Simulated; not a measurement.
# ZnSm, a composed functional: a self-consistent calculation at fixed positions

Program: an electronic-structure code (development build), plane waves with its own PAW datasets. The cell matches entry 1527550 of the Crystallography Open Database, at 0.997 times its volume per atom.

## Input

Lengths are in Å, energies in eV and positions fractional. Keys for the starting density, mixing and convergence are left out.

```yaml
crystal:
  lattice:
    - [3.618496, 0.0, 0.0]
    - [0.0, 3.618496, 0.0]
    - [0.0, 0.0, 3.618496]
  atoms:
    - { symbol: Zn, position: [0.5, 0.5, 0.5] }
    - { symbol: Sm, position: [0.0, 0.0, 0.0], spin: 5.0 }
kpoints:
  mp_grid: { grid: [5, 5, 5], shift: [0, 0, 0] }
magnetization:
  spin_polarized: true
scf:
  occupations: { method: gaussian, width: 0.0207 }
hamiltonian:
  pseudopotentials: { kind: paw }
  xc:
    exchange: pbe
    correlation: pbe
    exx: [{ coeff: 0.17, omega: 0.939 }, { coeff: 0.125 }]
basis:
  ecutwfc: 420
```

## Result

- Free energy: -11564.4167 eV per cell, -5782.2083 eV per atom (its zero depends on the PAW datasets)
- Energy extrapolated to zero smearing: -11564.4167 eV per cell
- Valence electrons: 28
- k-points at the start of the run: 10
- Spin: collinear
- Total spin moment of the cell: about 5.9 μB

Electrons near each atom are the smooth valence density's integral over a sphere (radii in Å: Zn 1.40, Sm 1.40). The spheres may overlap, only waves up to 11 Å⁻¹ are summed, and the values aren't ionic charges. The spin moments are the program's own, from other spheres that don't overlap.

| Atom | Electrons | Spin moment, μB |
|---|---|---|
| Zn 1 | 11.19 | 0.02 |
| Sm 2 | 13.88 | 5.68 |

Long-wave Fourier components of the smooth valence density, as its integral over the cell times exp(-iG·r), in electrons:

| h k l | d, Å | Re | Im |
|---|---|---|---|
| 0 0 1 | 3.619 | 0.92 | 0.00 |
| 0 1 0 | 3.619 | 0.91 | 0.00 |
| 1 0 0 | 3.619 | 0.91 | 0.00 |
| 0 1 1 | 2.559 | 15.0 | 0.00 |
| 0 1 -1 | 2.559 | 15.0 | 0.00 |
| 1 0 1 | 2.559 | 15.0 | 0.00 |
| 1 0 -1 | 2.559 | 15.0 | 0.00 |
| 1 1 0 | 2.559 | 15.0 | 0.00 |
| 1 -1 0 | 2.559 | 15.0 | 0.00 |
| 1 1 1 | 2.089 | -0.89 | 0.00 |
| 1 1 -1 | 2.089 | -0.89 | 0.00 |
| 1 -1 1 | 2.089 | -0.89 | 0.00 |
| 1 -1 -1 | 2.089 | -0.89 | 0.00 |
| 0 0 2 | 1.809 | 10.1 | 0.00 |

A later search on this cell and these settings reached a lower state, so the state above isn't the ground state. An open f shell has many self-consistent states, and a run often ends in a higher one.
